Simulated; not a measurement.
# Cd4Te6, PBE: a self-consistent calculation at fixed positions

Program: an electronic-structure code (development build), plane waves with its own PAW datasets. The cell is a known structure type with other elements put in, then strained and with its atoms displaced. It was generated, and needn't be a real material.

## Input

Lengths are in Å, energies in eV and positions fractional. Keys for the starting density, mixing and convergence are left out.

```yaml
crystal:
  lattice:
    - [0.042482, 6.386678, -0.036282]
    - [3.239583, -3.203921, 5.732099]
    - [5.339938, 0.067034, -5.706278]
  atoms:
    - { symbol: Cd, position: [0.407354, 0.184584, 0.16881] }
    - { symbol: Cd, position: [0.709125, 0.187688, 0.655912] }
    - { symbol: Cd, position: [0.83294, 0.010541, 0.01597] }
    - { symbol: Cd, position: [0.11776, 0.951522, 0.464742] }
    - { symbol: Te, position: [0.08098, 0.376309, 0.431244] }
    - { symbol: Te, position: [0.325215, 0.444544, 0.980421] }
    - { symbol: Te, position: [0.52379, 0.785779, 0.30109] }
    - { symbol: Te, position: [0.275792, 0.81078, 0.843678] }
    - { symbol: Te, position: [0.93442, 0.570783, 0.097363] }
    - { symbol: Te, position: [0.629337, 0.548204, 0.583894] }
kpoints:
  mp_grid: { grid: [3, 3, 3], shift: [0.0, 0.0, 0.0] }
magnetization:
  spin_polarized: false
scf:
  occupations: { method: fermi_dirac }
  lower_state_search: "off"
hamiltonian:
  pseudopotentials: { kind: paw }
  xc: pbe
basis:
  ecutwfc: 420
```

## Result

- Free energy: -74895.3866 eV per cell, -7489.5387 eV per atom (its zero depends on the PAW datasets)
- Energy extrapolated to zero smearing: -74895.2594 eV per cell
- Valence electrons: 176
- k-points at the start of the run: 14
- Spin: not polarised

Electrons near each atom are the smooth valence density's integral over a sphere (radii in Å: Cd 1.40, Te 1.40). The spheres may overlap, only waves up to 11 Å⁻¹ are summed, and the values aren't ionic charges.

| Atom | Electrons |
|---|---|
| Cd 1 | 18.59 |
| Cd 2 | 18.56 |
| Cd 3 | 18.53 |
| Cd 4 | 18.52 |
| Te 5 | 13.92 |
| Te 6 | 13.98 |
| Te 7 | 13.98 |
| Te 8 | 13.93 |
| Te 9 | 13.95 |
| Te 10 | 13.91 |

Long-wave Fourier components of the smooth valence density, as its integral over the cell times exp(-iG·r), in electrons:

| h k l | d, Å | Re | Im |
|---|---|---|---|
| 0 0 1 | 7.465 | 3.06 | -13.7 |
| 0 1 0 | 6.285 | 8.73 | -6.83 |
| 0 1 -1 | 5.711 | -0.42 | 4.67 |
| 1 0 0 | 5.698 | -4.18 | -3.84 |
| 1 -1 0 | 5.689 | -3.01 | 1.39 |
| 1 -1 1 | 4.889 | -2.80 | -6.00 |
| 1 0 -1 | 4.813 | 9.16 | -3.77 |
| 1 0 1 | 4.290 | -17.0 | -5.44 |
| 0 1 1 | 4.231 | 0.42 | 0.76 |
| 1 -1 -1 | 4.231 | 1.72 | 23.8 |
| 0 0 2 | 3.733 | 28.9 | -15.6 |
| 0 1 -2 | 3.729 | 24.2 | -10.2 |
| 1 -2 1 | 3.536 | 16.1 | 7.32 |
| 1 1 -1 | 3.511 | -10.6 | -2.12 |

This state isn't known to be the ground state.
